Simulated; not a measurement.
# BiBa2Sb2, PBEsol: a self-consistent calculation at fixed positions

Program: an electronic-structure code (development build), plane waves with its own PAW datasets. The cell is a known structure type with other elements put in, at an estimated volume, with no exact symmetry. It was generated, and needn't be a real material.

## Input

Lengths are in Å, energies in eV and positions fractional. Keys for the starting density, mixing and convergence are left out.

```yaml
crystal:
  lattice:
    - [-2.52346694, 3.98537266, 5.13458214]
    - [4.9071255, 0.02626623, -0.08821941]
    - [2.56551207, 3.88932586, -5.03960092]
  atoms:
    - { symbol: Bi, position: [0.994693, 0.019122, 0.005564] }
    - { symbol: Ba, position: [0.702185, 0.23514, 0.275747] }
    - { symbol: Ba, position: [0.285035, 0.809744, 0.715247] }
    - { symbol: Sb, position: [0.67221, 0.484988, 0.723867] }
    - { symbol: Sb, position: [0.292285, 0.505689, 0.284918] }
kpoints:
  mp_grid: { grid: [3, 4, 3], shift: [0.5, 0.0, 0.0] }
magnetization:
  spin_polarized: false
scf:
  occupations: { method: fermi_dirac }
  lower_state_search: "off"
hamiltonian:
  pseudopotentials: { kind: paw }
  xc: pbesol
basis:
  ecutwfc: 420
```

## Result

- Free energy: -36787.4541 eV per cell, -7357.4908 eV per atom (its zero depends on the PAW datasets)
- Energy extrapolated to zero smearing: -36787.4022 eV per cell
- Valence electrons: 65
- k-points at the start of the run: 19
- Spin: not polarised

Electrons near each atom are the smooth valence density's integral over a sphere (radii in Å: Bi 1.40, Ba 1.40, Sb 1.40). The spheres may overlap, only waves up to 11 Å⁻¹ are summed, and the values aren't ionic charges.

| Atom | Electrons |
|---|---|
| Bi 1 | 12.76 |
| Ba 2 | 7.35 |
| Ba 3 | 7.35 |
| Sb 4 | 13.07 |
| Sb 5 | 13.07 |

Long-wave Fourier components of the smooth valence density, as its integral over the cell times exp(-iG·r), in electrons:

| h k l | d, Å | Re | Im |
|---|---|---|---|
| 1 0 0 | 6.279 | -0.74 | -0.80 |
| 0 0 1 | 6.132 | 4.90 | -0.37 |
| 1 0 -1 | 5.039 | 23.7 | 3.98 |
| 1 -1 -1 | 4.474 | -9.62 | -0.09 |
| 0 1 0 | 4.349 | -9.46 | -2.33 |
| 0 1 1 | 4.184 | 5.35 | -0.38 |
| 1 -1 0 | 4.142 | 6.64 | 0.22 |
| 1 0 1 | 3.936 | 1.98 | -0.86 |
| 2 -1 -1 | 3.270 | 24.1 | 5.21 |
| 1 -1 -2 | 3.248 | 16.7 | 2.94 |
| 1 1 0 | 3.191 | 22.8 | -0.25 |
| 2 0 0 | 3.140 | -11.3 | -2.94 |
| 0 1 -1 | 3.134 | 17.1 | -1.68 |
| 2 0 -1 | 3.118 | 3.42 | -1.31 |

This state isn't known to be the ground state.
